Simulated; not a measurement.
# As4Fe2Nd2, PBE +U: a self-consistent calculation at fixed positions

Program: an electronic-structure code (development build), plane waves with its own PAW datasets. The cell is a known structure type with other elements put in, at an estimated volume. It was generated, and needn't be a real material.

## Input

Lengths are in Å, energies in eV and positions fractional. Keys for the starting density, mixing and convergence are left out.

```yaml
crystal:
  lattice:
    - [3.89500145, 0.0, 0.0]
    - [0.0, 3.89500145, 0.0]
    - [0.0, 0.0, 9.88318055]
  atoms:
    - { symbol: As, position: [0.25, 0.25, 0.6581] }
    - { symbol: As, position: [0.75, 0.75, 0.3419] }
    - { symbol: Fe, position: [0.75, 0.25, 0.5], spin: 4.0 }
    - { symbol: Fe, position: [0.25, 0.75, 0.5], spin: 4.0 }
    - { symbol: Nd, position: [0.25, 0.25, 0.23844], spin: 3.0 }
    - { symbol: Nd, position: [0.75, 0.75, 0.76156], spin: 3.0 }
    - { symbol: As, position: [0.75, 0.25, 0.0] }
    - { symbol: As, position: [0.25, 0.75, 0.0] }
kpoints:
  mp_grid: { grid: [5, 5, 2], shift: [0.5, 0.5, 0.0] }
magnetization:
  spin_polarized: true
scf:
  occupations: { method: fermi_dirac }
hamiltonian:
  pseudopotentials: { kind: paw }
  xc: pbe
  hubbard:
    projectors: all-electron-ortho-atomic
    sites:
      - { species: Fe, l: d, u_eff: 2.04 }
      - { species: Nd, l: f, u_eff: 7.28 }
basis:
  ecutwfc: 420
```

## Result

- Free energy: -43049.1487 eV per cell, -5381.1436 eV per atom (its zero depends on the PAW datasets)
- Energy extrapolated to zero smearing: -43049.0967 eV per cell
- Valence electrons: 120
- k-points at the start of the run: 26 (the crystal's symmetry wasn't imposed)
- Spin: collinear
- Total spin moment of the cell: about 11.8 μB

Electrons near each atom are the smooth valence density's integral over a sphere (radii in Å: As 1.40, Fe 1.40, Nd 1.40). The spheres may overlap, only waves up to 11 Å⁻¹ are summed, and the values aren't ionic charges. The spin moments are the program's own, from other spheres that don't overlap.

| Atom | Electrons | Spin moment, μB |
|---|---|---|
| As 1 | 14.44 | -0.01 |
| As 2 | 14.44 | -0.01 |
| Fe 3 | 15.69 | 2.80 |
| Fe 4 | 15.69 | 2.80 |
| Nd 5 | 11.57 | 3.01 |
| Nd 6 | 11.57 | 3.01 |
| As 7 | 14.08 | -0.02 |
| As 8 | 14.08 | -0.02 |

Long-wave Fourier components of the smooth valence density, as its integral over the cell times exp(-iG·r), in electrons:

| h k l | d, Å | Re | Im |
|---|---|---|---|
| 0 0 1 | 9.883 | -16.0 | 0.00 |
| 0 0 2 | 4.942 | 22.8 | 0.00 |
| 0 1 1 | 3.624 | 2.90 | 0.00 |
| 0 1 -1 | 3.624 | -2.90 | 0.00 |
| 1 0 1 | 3.624 | 2.90 | 0.00 |
| 1 0 -1 | 3.624 | -2.90 | 0.00 |
| 0 0 3 | 3.294 | 15.1 | 0.00 |
| 0 1 2 | 3.059 | -20.6 | 0.00 |
| 0 1 -2 | 3.059 | 20.6 | 0.00 |
| 1 0 2 | 3.059 | -20.6 | 0.00 |
| 1 0 -2 | 3.059 | 20.6 | 0.00 |
| 1 1 0 | 2.754 | 10.1 | 0.00 |
| 1 -1 0 | 2.754 | -10.1 | 0.00 |
| 1 1 1 | 2.653 | 6.58 | 0.00 |

This state isn't known to be the ground state. An open f shell has many self-consistent states, and a run often ends in a higher one.
